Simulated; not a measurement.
# Ru4Os2, a composed functional +U: a self-consistent calculation at fixed positions

Program: an electronic-structure code (development build), plane waves with its own PAW datasets. The cell is a known structure type with other elements put in, then strained and with its atoms displaced. It was generated, and needn't be a real material.

## Input

Lengths are in Å, energies in eV and positions fractional. Keys for the starting density, mixing and convergence are left out.

```yaml
crystal:
  lattice:
    - [-0.028614, 3.449157, 3.301721]
    - [3.468683, -0.021492, 3.294599]
    - [3.477744, 3.451096, -0.030554]
  atoms:
    - { symbol: Ru, position: [0.618158, 0.635847, 0.613762] }
    - { symbol: Ru, position: [0.106844, 0.610243, 0.638684] }
    - { symbol: Ru, position: [0.634151, 0.635826, 0.114098] }
    - { symbol: Ru, position: [0.593184, 0.152503, 0.616775] }
    - { symbol: Os, position: [0.989608, 0.027029, 0.982624] }
    - { symbol: Os, position: [0.245368, 0.235597, 0.249224] }
kpoints:
  mp_grid: { grid: [5, 5, 5], shift: [0.0, 0.0, 0.0] }
magnetization:
  spin_polarized: false
scf:
  occupations: { method: cold, width: 0.025 }
  lower_state_search: "off"
hamiltonian:
  pseudopotentials: { kind: paw }
  xc:
    exchange: { pbe: { weight: 1.0, kappa: 0.645, mu: 0.1302 } }
    correlation: lyp
  hubbard:
    projectors: atomic
    sites:
      - { species: Os, l: d, u_eff: 3.82 }
      - { species: Ru, l: d, u_eff: 3.8 }
basis:
  ecutwfc: 420
```

## Result

- Free energy: -45674.8882 eV per cell, -7612.4814 eV per atom (its zero depends on the PAW datasets)
- Energy extrapolated to zero smearing: -45674.8883 eV per cell
- Valence electrons: 96
- k-points at the start of the run: 63
- Spin: not polarised

Electrons near each atom are the smooth valence density's integral over a sphere (radii in Å: Ru 1.40, Os 1.40). The spheres may overlap, only waves up to 11 Å⁻¹ are summed, and the values aren't ionic charges.

| Atom | Electrons |
|---|---|
| Ru 1 | 16.03 |
| Ru 2 | 16.09 |
| Ru 3 | 16.02 |
| Ru 4 | 16.06 |
| Os 5 | 14.88 |
| Os 6 | 14.85 |

Eigenvalues of the Hubbard occupation matrices (for one spin):

- Ru 1 4d: 0.79 0.81 0.82 0.83 0.84
- Ru 2 4d: 0.79 0.81 0.82 0.83 0.83
- Ru 3 4d: 0.79 0.81 0.82 0.83 0.84
- Ru 4 4d: 0.79 0.80 0.82 0.83 0.83
- Os 5 5d: 0.77 0.78 0.79 0.79 0.81
- Os 6 5d: 0.77 0.78 0.79 0.80 0.81

Long-wave Fourier components of the smooth valence density, as its integral over the cell times exp(-iG·r), in electrons:

| h k l | d, Å | Re | Im |
|---|---|---|---|
| 0 0 1 | 3.963 | -5.01 | 6.79 |
| 1 0 0 | 3.959 | -5.46 | 5.34 |
| 0 1 0 | 3.948 | -5.56 | 2.40 |
| 1 1 1 | 3.916 | -5.80 | -6.03 |
| 0 1 1 | 3.487 | 1.45 | -1.71 |
| 1 0 1 | 3.461 | 3.37 | 1.86 |
| 1 1 0 | 3.313 | -4.02 | -2.40 |
| 1 -1 0 | 2.463 | 14.6 | -0.87 |
| 1 1 2 | 2.450 | 14.1 | 2.02 |
| 1 0 -1 | 2.415 | 14.0 | 0.21 |
| 0 1 -1 | 2.402 | 13.5 | 1.74 |
| 1 2 1 | 2.389 | 13.2 | 1.89 |
| 2 1 1 | 2.385 | 13.4 | 0.30 |
| 1 -1 -1 | 2.100 | 13.0 | 16.3 |

This state isn't known to be the ground state.
